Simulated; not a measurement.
# Mn2F6Tl2, r2SCAN: a self-consistent calculation at fixed positions

Program: an electronic-structure code (development build), plane waves with its own PAW datasets. The cell is a known structure type with other elements put in, at an estimated volume. It was generated, and needn't be a real material.

## Input

Lengths are in Å, energies in eV and positions fractional. Keys for the starting density, mixing and convergence are left out.

```yaml
crystal:
  lattice:
    - [0.0, 4.30151685, 4.30151685]
    - [4.30151685, 0.0, 4.30151685]
    - [4.30151685, 4.30151685, 0.0]
  atoms:
    - { symbol: Mn, position: [0.0, 0.0, 0.0], spin: 5.0 }
    - { symbol: Mn, position: [0.5, 0.5, 0.5], spin: -5.0 }
    - { symbol: F, position: [0.75, 0.25, 0.25] }
    - { symbol: F, position: [0.25, 0.75, 0.75] }
    - { symbol: F, position: [0.25, 0.75, 0.25] }
    - { symbol: F, position: [0.75, 0.25, 0.75] }
    - { symbol: F, position: [0.25, 0.25, 0.75] }
    - { symbol: F, position: [0.75, 0.75, 0.25] }
    - { symbol: Tl, position: [0.25, 0.25, 0.25] }
    - { symbol: Tl, position: [0.75, 0.75, 0.75] }
kpoints:
  mp_grid: { grid: [4, 4, 4], shift: [0.0, 0.0, 0.0] }
magnetization:
  spin_polarized: true
scf:
  occupations: { method: gaussian, width: 0.0106 }
hamiltonian:
  pseudopotentials: { kind: paw }
  xc: r2scan
basis:
  ecutwfc: 500
```

## Result

- Free energy: -35591.6473 eV per cell, -3559.1647 eV per atom (its zero depends on the PAW datasets)
- Energy extrapolated to zero smearing: -35591.6473 eV per cell
- Valence electrons: 98
- k-points at the start of the run: 8
- Spin: collinear
- Total spin moment of the cell: about 0.0 μB

Electrons near each atom are the smooth valence density's integral over a sphere (radii in Å: Mn 1.40, F 0.96, Tl 1.40). The spheres may overlap, only waves up to 11 Å⁻¹ are summed, and the values aren't ionic charges. The spin moments are the program's own, from other spheres that don't overlap.

| Atom | Electrons | Spin moment, μB |
|---|---|---|
| Mn 1 | 13.97 | 4.26 |
| Mn 2 | 13.97 | -4.26 |
| F 3 | 6.72 | 0.00 |
| F 4 | 6.72 | 0.00 |
| F 5 | 6.72 | 0.00 |
| F 6 | 6.72 | 0.00 |
| F 7 | 6.72 | 0.00 |
| F 8 | 6.72 | 0.00 |
| Tl 9 | 11.10 | 0.00 |
| Tl 10 | 11.10 | 0.00 |

Long-wave Fourier components of the smooth valence density, as its integral over the cell times exp(-iG·r), in electrons:

| h k l | d, Å | Re | Im |
|---|---|---|---|
| 0 1 1 | 4.301 | 18.3 | 0.00 |
| 1 0 1 | 4.301 | 18.3 | 0.00 |
| 1 1 0 | 4.301 | 18.3 | 0.00 |
| 0 1 -1 | 3.042 | 23.7 | 0.00 |
| 1 0 -1 | 3.042 | 23.7 | 0.00 |
| 1 1 2 | 3.042 | 23.7 | 0.00 |
| 1 2 1 | 3.042 | 23.7 | 0.00 |
| 1 -1 0 | 3.042 | 23.7 | 0.00 |
| 2 1 1 | 3.042 | 23.7 | 0.00 |
| 0 0 2 | 2.483 | -22.1 | 0.00 |
| 0 2 0 | 2.483 | -22.1 | 0.00 |
| 2 0 0 | 2.483 | -22.1 | 0.00 |
| 2 2 2 | 2.483 | -22.1 | 0.00 |
| 0 2 2 | 2.151 | 51.2 | 0.00 |

This state isn't known to be the ground state.
